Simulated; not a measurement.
# O2HSm, HSE06: a self-consistent calculation at fixed positions

Program: an electronic-structure code (development build), plane waves with its own PAW datasets. The cell is a known structure type with other elements put in, at an estimated volume. It was generated, and needn't be a real material.

## Input

Lengths are in Å, energies in eV and positions fractional. Keys for the starting density, mixing and convergence are left out.

```yaml
crystal:
  lattice:
    - [1.519595, 2.632015, 0.0]
    - [-1.519595, 2.632015, 0.0]
    - [0.0, -1.754674, 5.509153]
  atoms:
    - { symbol: O, position: [0.22, 0.22, 0.66] }
    - { symbol: O, position: [0.78, 0.78, 0.34] }
    - { symbol: H, position: [0.0, 0.0, 0.0] }
    - { symbol: Sm, position: [0.5, 0.5, 0.5], spin: 5.0 }
kpoints:
  mp_grid: { grid: [7, 7, 3], shift: [0, 0, 0] }
magnetization:
  spin_polarized: true
scf:
  occupations: { method: gaussian, width: 0.2181 }
hamiltonian:
  pseudopotentials: { kind: paw }
  xc: hse06
basis:
  ecutwfc: 420
```

## Result

- Free energy: -9391.8049 eV per cell, -2347.9512 eV per atom (its zero depends on the PAW datasets)
- Energy extrapolated to zero smearing: -9391.8049 eV per cell
- Valence electrons: 29
- k-points at the start of the run: 44
- Spin: collinear
- Total spin moment of the cell: about 5.0 μB

Electrons near each atom are the smooth valence density's integral over a sphere (radii in Å: O 0.95, H 0.66, Sm 1.40). The spheres may overlap, only waves up to 11 Å⁻¹ are summed, and the values aren't ionic charges. The spin moments are the program's own, from other spheres that don't overlap.

| Atom | Electrons | Spin moment, μB |
|---|---|---|
| O 1 | 6.02 | -0.07 |
| O 2 | 6.02 | -0.07 |
| H 3 | 0.47 | 0.79 |
| Sm 4 | 15.36 | 4.03 |

Long-wave Fourier components of the smooth valence density, as its integral over the cell times exp(-iG·r), in electrons:

| h k l | d, Å | Re | Im |
|---|---|---|---|
| 0 0 1 | 5.509 | -17.9 | 0.00 |
| 0 0 2 | 2.755 | 4.91 | 0.00 |
| 1 0 0 | 2.599 | -5.27 | 0.00 |
| 0 1 0 | 2.599 | -5.27 | 0.00 |
| 1 1 -1 | 2.599 | -5.27 | 0.00 |
| 1 0 -1 | 2.508 | 0.09 | 0.00 |
| 0 1 -1 | 2.508 | 0.09 | 0.00 |
| 1 1 0 | 2.508 | 0.09 | 0.00 |
| 1 0 1 | 2.220 | 11.5 | 0.00 |
| 1 1 -2 | 2.220 | 11.5 | 0.00 |
| 0 1 1 | 2.220 | 11.5 | 0.00 |
| 1 0 -2 | 2.059 | 0.39 | 0.00 |
| 0 1 -2 | 2.059 | 0.39 | 0.00 |
| 1 1 1 | 2.059 | 0.39 | 0.00 |

This state isn't known to be the ground state. A hybrid can settle in a wrong state on a partly filled d or f shell, so these values are doubtful.
